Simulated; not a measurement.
# La4As4Rh4, BLYP +U: a self-consistent calculation at fixed positions

Program: an electronic-structure code (development build), plane waves with its own PAW datasets. The cell is a known structure type with other elements put in, then strained and with its atoms displaced. It was generated, and needn't be a real material.

## Input

Lengths are in Å, energies in eV and positions fractional. Keys for the starting density, mixing and convergence are left out.

```yaml
crystal:
  lattice:
    - [7.893319, 0.118251, -0.118696]
    - [0.067609, 4.496922, -0.068574]
    - [-0.116021, -0.117238, 7.168256]
  atoms:
    - { symbol: La, position: [0.989947, 0.230501, 0.717974] }
    - { symbol: La, position: [0.507698, 0.743178, 0.197047] }
    - { symbol: La, position: [0.48378, 0.270789, 0.785811] }
    - { symbol: La, position: [0.000607, 0.788584, 0.282099] }
    - { symbol: As, position: [0.235057, 0.243445, 0.100202] }
    - { symbol: As, position: [0.262003, 0.724939, 0.588816] }
    - { symbol: As, position: [0.739768, 0.247768, 0.403276] }
    - { symbol: As, position: [0.743574, 0.760933, 0.910182] }
    - { symbol: Rh, position: [0.269506, 0.241742, 0.432615] }
    - { symbol: Rh, position: [0.234308, 0.73627, 0.93808] }
    - { symbol: Rh, position: [0.786526, 0.248862, 0.079534] }
    - { symbol: Rh, position: [0.718523, 0.730334, 0.589858] }
kpoints:
  mp_grid: { grid: [3, 4, 3], shift: [0.5, 0.0, 0.5] }
magnetization:
  spin_polarized: false
scf:
  occupations: { method: fermi_dirac }
  lower_state_search: "off"
hamiltonian:
  pseudopotentials: { kind: paw }
  xc: blyp
  hubbard:
    projectors: all-electron-ortho-atomic
    sites: [{ species: Rh, l: d, u_eff: 1.67 }]
basis:
  ecutwfc: 420
```

## Result

- Free energy: -70218.3628 eV per cell, -5851.5302 eV per atom (its zero depends on the PAW datasets)
- Energy extrapolated to zero smearing: -70218.2214 eV per cell
- Valence electrons: 172
- k-points at the start of the run: 19
- Spin: not polarised

Electrons near each atom are the smooth valence density's integral over a sphere (radii in Å: La 1.40, As 1.40, Rh 1.40). The spheres may overlap, only waves up to 11 Å⁻¹ are summed, and the values aren't ionic charges.

| Atom | Electrons |
|---|---|
| La 1 | 8.26 |
| La 2 | 8.33 |
| La 3 | 8.30 |
| La 4 | 8.29 |
| As 5 | 14.41 |
| As 6 | 14.37 |
| As 7 | 14.39 |
| As 8 | 14.51 |
| Rh 9 | 16.51 |
| Rh 10 | 16.49 |
| Rh 11 | 16.50 |
| Rh 12 | 16.47 |

Eigenvalues of the Hubbard occupation matrices (for one spin):

- Rh 9 4d: 0.80 0.83 0.85 0.89 0.89
- Rh 10 4d: 0.80 0.83 0.85 0.88 0.89
- Rh 11 4d: 0.80 0.83 0.84 0.88 0.90
- Rh 12 4d: 0.81 0.82 0.84 0.89 0.90

Long-wave Fourier components of the smooth valence density, as its integral over the cell times exp(-iG·r), in electrons:

| h k l | d, Å | Re | Im |
|---|---|---|---|
| 1 0 0 | 7.888 | -1.07 | -0.41 |
| 0 0 1 | 7.163 | 1.84 | -0.68 |
| 1 0 -1 | 5.385 | 4.02 | 4.00 |
| 1 0 1 | 5.224 | 2.11 | -2.24 |
| 0 1 0 | 4.494 | -1.21 | -0.38 |
| 1 1 0 | 3.955 | 2.90 | -3.13 |
| 2 0 0 | 3.944 | -72.0 | -0.19 |
| 0 1 -1 | 3.861 | 28.5 | 6.08 |
| 1 -1 0 | 3.856 | 3.94 | 5.87 |
| 0 1 1 | 3.755 | -25.3 | -1.29 |
| 0 0 2 | 3.582 | 27.5 | -4.72 |
| 1 1 -1 | 3.526 | 5.84 | 1.62 |
| 2 0 -1 | 3.500 | -2.00 | 0.51 |
| 1 -1 1 | 3.412 | -7.86 | 6.18 |

This state isn't known to be the ground state.
